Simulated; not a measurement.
# O2Sb4Ba4Ag4, a composed functional: a self-consistent calculation at fixed positions

Program: an electronic-structure code (development build), plane waves with its own PAW datasets. The cell is a known structure type with other elements put in, at an estimated volume, with no exact symmetry. It was generated, and needn't be a real material.

## Input

Lengths are in Å, energies in eV and positions fractional. Keys for the starting density, mixing and convergence are left out.

```yaml
crystal:
  lattice:
    - [5.04955011, 0.1153253, 0.146755]
    - [-2.42489978, 4.06935242, -0.10504722]
    - [0.62441058, -0.15559198, 20.20233637]
  atoms:
    - { symbol: O, position: [0.371016, 0.684374, 0.746386] }
    - { symbol: O, position: [0.652765, 0.327977, 0.242699] }
    - { symbol: Sb, position: [0.310535, 0.674934, 0.385908] }
    - { symbol: Sb, position: [0.693951, 0.353254, 0.878664] }
    - { symbol: Sb, position: [0.315135, 0.62907, 0.109343] }
    - { symbol: Sb, position: [0.642072, 0.348124, 0.612191] }
    - { symbol: Ba, position: [0.993958, 0.939029, 0.240098] }
    - { symbol: Ba, position: [0.971456, 0.93344, 0.76064] }
    - { symbol: Ba, position: [0.956316, 0.000731, 0.003884] }
    - { symbol: Ba, position: [0.990662, 0.926043, 0.5145] }
    - { symbol: Ag, position: [0.360972, 0.692815, 0.641757] }
    - { symbol: Ag, position: [0.660637, 0.345287, 0.147896] }
    - { symbol: Ag, position: [0.375872, 0.734347, 0.846573] }
    - { symbol: Ag, position: [0.612479, 0.281393, 0.35488] }
kpoints:
  mp_grid: { grid: [4, 5, 1], shift: [0.0, 0.0, 0.0] }
magnetization:
  spin_polarized: false
scf:
  occupations: { method: methfessel_paxton, width: 0.0343 }
  lower_state_search: "off"
hamiltonian:
  pseudopotentials: { kind: paw }
  xc: { exchange: rpw86, correlation: vwn5 }
basis:
  ecutwfc: 420
```

## Result

- Free energy: -82585.1313 eV per cell, -5898.9379 eV per atom (its zero depends on the PAW datasets)
- Energy extrapolated to zero smearing: -82585.1310 eV per cell
- Valence electrons: 188
- k-points at the start of the run: 11
- Spin: not polarised

Electrons near each atom are the smooth valence density's integral over a sphere (radii in Å: O 0.95, Sb 1.40, Ba 1.40, Ag 1.40). The spheres may overlap, only waves up to 11 Å⁻¹ are summed, and the values aren't ionic charges.

| Atom | Electrons |
|---|---|
| O 1 | 5.65 |
| O 2 | 5.68 |
| Sb 3 | 13.14 |
| Sb 4 | 13.20 |
| Sb 5 | 13.19 |
| Sb 6 | 13.23 |
| Ba 7 | 7.38 |
| Ba 8 | 7.38 |
| Ba 9 | 7.34 |
| Ba 10 | 7.37 |
| Ag 11 | 18.14 |
| Ag 12 | 18.31 |
| Ag 13 | 18.24 |
| Ag 14 | 18.06 |

Long-wave Fourier components of the smooth valence density, as its integral over the cell times exp(-iG·r), in electrons:

| h k l | d, Å | Re | Im |
|---|---|---|---|
| 0 0 1 | 20.173 | -0.23 | 1.49 |
| 0 0 2 | 10.087 | -24.1 | -3.05 |
| 0 0 3 | 6.724 | -5.63 | -0.67 |
| 0 0 4 | 5.043 | -65.8 | -8.72 |
| 1 0 0 | 4.394 | -45.5 | 2.58 |
| 1 0 1 | 4.332 | 22.2 | 2.49 |
| 1 0 -1 | 4.255 | -12.2 | 8.18 |
| 1 -1 0 | 4.211 | -35.4 | -7.35 |
| 1 -1 1 | 4.172 | -24.8 | 3.68 |
| 0 1 0 | 4.123 | -28.9 | 8.65 |
| 1 0 2 | 4.094 | 14.5 | -2.80 |
| 1 -1 -1 | 4.074 | 26.9 | 4.91 |
| 0 1 -1 | 4.054 | 29.5 | -5.58 |
| 0 0 5 | 4.035 | 12.1 | -0.93 |

This state isn't known to be the ground state.
